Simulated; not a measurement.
# Cu2SbO4, a composed functional: a self-consistent calculation at fixed positions

Program: an electronic-structure code (development build), plane waves with its own PAW datasets. The cell is a crystal's, with a point defect. It was generated, and needn't be a real material.

## Input

Lengths are in Å, energies in eV and positions fractional. Keys for the starting density, mixing and convergence are left out.

```yaml
crystal:
  lattice:
    - [5.719022, 3.317781, 0.011813]
    - [-1.89953, 3.305984, -0.001976]
    - [1.916601, 1.108459, 5.698352]
  atoms:
    - { symbol: Cu, position: [0.998847, 0.003677, 0.000648] }
    - { symbol: Cu, position: [0.492527, 0.496418, 0.011195] }
    - { symbol: Sb, position: [0.501415, 0.019331, 0.508401] }
    - { symbol: O, position: [0.382145, 0.513932, 0.324573] }
    - { symbol: O, position: [0.899502, 0.999394, 0.328012] }
    - { symbol: O, position: [0.113435, 0.01305, 0.670408] }
    - { symbol: O, position: [0.599436, 0.526281, 0.674455] }
kpoints:
  mp_grid: { grid: [3, 5, 3], shift: [0.5, 0.5, 0.5] }
magnetization:
  spin_polarized: false
scf:
  occupations: { method: fermi_dirac }
  lower_state_search: "off"
hamiltonian:
  pseudopotentials: { kind: paw }
  xc: { exchange: { slater: 0.7, rpw86: 0.3 }, correlation: lda }
total_charge: 1
basis:
  ecutwfc: 420
```

## Result

- Free energy: -21846.5762 eV per cell, -3120.9395 eV per atom (its zero depends on the PAW datasets)
- Energy extrapolated to zero smearing: -21846.4449 eV per cell
- Valence electrons: 76
- k-points at the start of the run: 23
- Spin: not polarised

Electrons near each atom are the smooth valence density's integral over a sphere (radii in Å: Cu 1.40, Sb 1.40, O 0.95). The spheres may overlap, only waves up to 11 Å⁻¹ are summed, and the values aren't ionic charges.

| Atom | Electrons |
|---|---|
| Cu 1 | 18.55 |
| Cu 2 | 18.71 |
| Sb 3 | 12.52 |
| O 4 | 5.43 |
| O 5 | 5.29 |
| O 6 | 5.30 |
| O 7 | 5.43 |

Long-wave Fourier components of the smooth valence density, as its integral over the cell times exp(-iG·r), in electrons:

| h k l | d, Å | Re | Im |
|---|---|---|---|
| 1 0 0 | 6.159 | -12.3 | -1.45 |
| 0 0 1 | 5.694 | 11.8 | -0.69 |
| 1 0 1 | 5.237 | 11.3 | -0.48 |
| 0 1 0 | 3.813 | 9.94 | -1.07 |
| 1 0 -1 | 3.582 | 9.82 | -0.34 |
| 1 1 0 | 3.248 | 34.4 | 0.95 |
| 2 0 1 | 3.248 | 34.5 | 1.46 |
| 1 -1 0 | 3.236 | 35.2 | 1.11 |
| 0 1 -1 | 3.170 | -9.13 | -1.37 |
| 0 1 1 | 3.167 | -9.03 | 1.52 |
| 1 1 1 | 3.086 | 42.1 | -2.19 |
| 2 0 0 | 3.079 | 41.7 | 1.48 |
| 1 -1 1 | 3.079 | 40.7 | 0.57 |
| 1 0 2 | 3.040 | -8.44 | 3.15 |

This state isn't known to be the ground state.
